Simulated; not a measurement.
# Pt4Se2S4, r2SCAN: a self-consistent calculation at fixed positions

Program: an electronic-structure code (development build), plane waves with its own PAW datasets. The cell is a known structure type with other elements put in, at an estimated volume. It was generated, and needn't be a real material.

## Input

Lengths are in Å, energies in eV and positions fractional. Keys for the starting density, mixing and convergence are left out.

```yaml
crystal:
  lattice:
    - [3.94974, 0.0, 0.0]
    - [0.0, 7.827317, 0.0]
    - [-1.894328, 0.0, 6.149983]
  atoms:
    - { symbol: Pt, position: [0.6297, 0.1511, 0.4081] }
    - { symbol: Pt, position: [0.3703, 0.6511, 0.0919] }
    - { symbol: Pt, position: [0.3703, 0.8489, 0.5919] }
    - { symbol: Pt, position: [0.6297, 0.3489, 0.9081] }
    - { symbol: Se, position: [0.0, 0.0, 0.0] }
    - { symbol: Se, position: [0.0, 0.5, 0.5] }
    - { symbol: S, position: [0.2014, 0.3705, 0.2338] }
    - { symbol: S, position: [0.7986, 0.8705, 0.2662] }
    - { symbol: S, position: [0.7986, 0.6295, 0.7662] }
    - { symbol: S, position: [0.2014, 0.1295, 0.7338] }
kpoints:
  mp_grid: { grid: [5, 3, 3], shift: [0.0, 0.5, 0.5] }
magnetization:
  spin_polarized: false
scf:
  occupations: { method: fermi_dirac }
  lower_state_search: "off"
hamiltonian:
  pseudopotentials: { kind: paw }
  xc: r2scan
basis:
  ecutwfc: 500
```

## Result

- Free energy: -64721.8484 eV per cell, -6472.1848 eV per atom (its zero depends on the PAW datasets)
- Energy extrapolated to zero smearing: -64721.7018 eV per cell
- Valence electrons: 128
- k-points at the start of the run: 16
- Spin: not polarised

Electrons near each atom are the smooth valence density's integral over a sphere (radii in Å: Pt 1.40, Se 1.40, S 1.32). The spheres may overlap, only waves up to 11 Å⁻¹ are summed, and the values aren't ionic charges.

| Atom | Electrons |
|---|---|
| Pt 1 | 16.78 |
| Pt 2 | 16.78 |
| Pt 3 | 16.78 |
| Pt 4 | 16.78 |
| Se 5 | 14.96 |
| Se 6 | 14.96 |
| S 7 | 5.33 |
| S 8 | 5.33 |
| S 9 | 5.33 |
| S 10 | 5.33 |

Long-wave Fourier components of the smooth valence density, as its integral over the cell times exp(-iG·r), in electrons:

| h k l | d, Å | Re | Im |
|---|---|---|---|
| 0 1 1 | 4.836 | -2.79 | 0.00 |
| 0 1 -1 | 4.836 | -2.79 | 0.00 |
| 0 2 0 | 3.914 | 7.09 | 0.00 |
| 1 0 0 | 3.775 | -6.81 | 0.00 |
| 1 1 0 | 3.400 | 20.1 | 0.00 |
| 1 -1 0 | 3.400 | -20.1 | 0.00 |
| 1 1 -1 | 3.379 | 20.1 | 0.00 |
| 1 -1 -1 | 3.379 | 20.1 | 0.00 |
| 0 2 1 | 3.302 | -12.8 | 0.00 |
| 0 2 -1 | 3.302 | 12.8 | 0.00 |
| 0 0 2 | 3.075 | 29.5 | 0.00 |
| 0 1 2 | 2.862 | 29.4 | 0.00 |
| 0 1 -2 | 2.862 | -29.4 | 0.00 |
| 1 0 -2 | 2.826 | 35.8 | 0.00 |

This state isn't known to be the ground state.
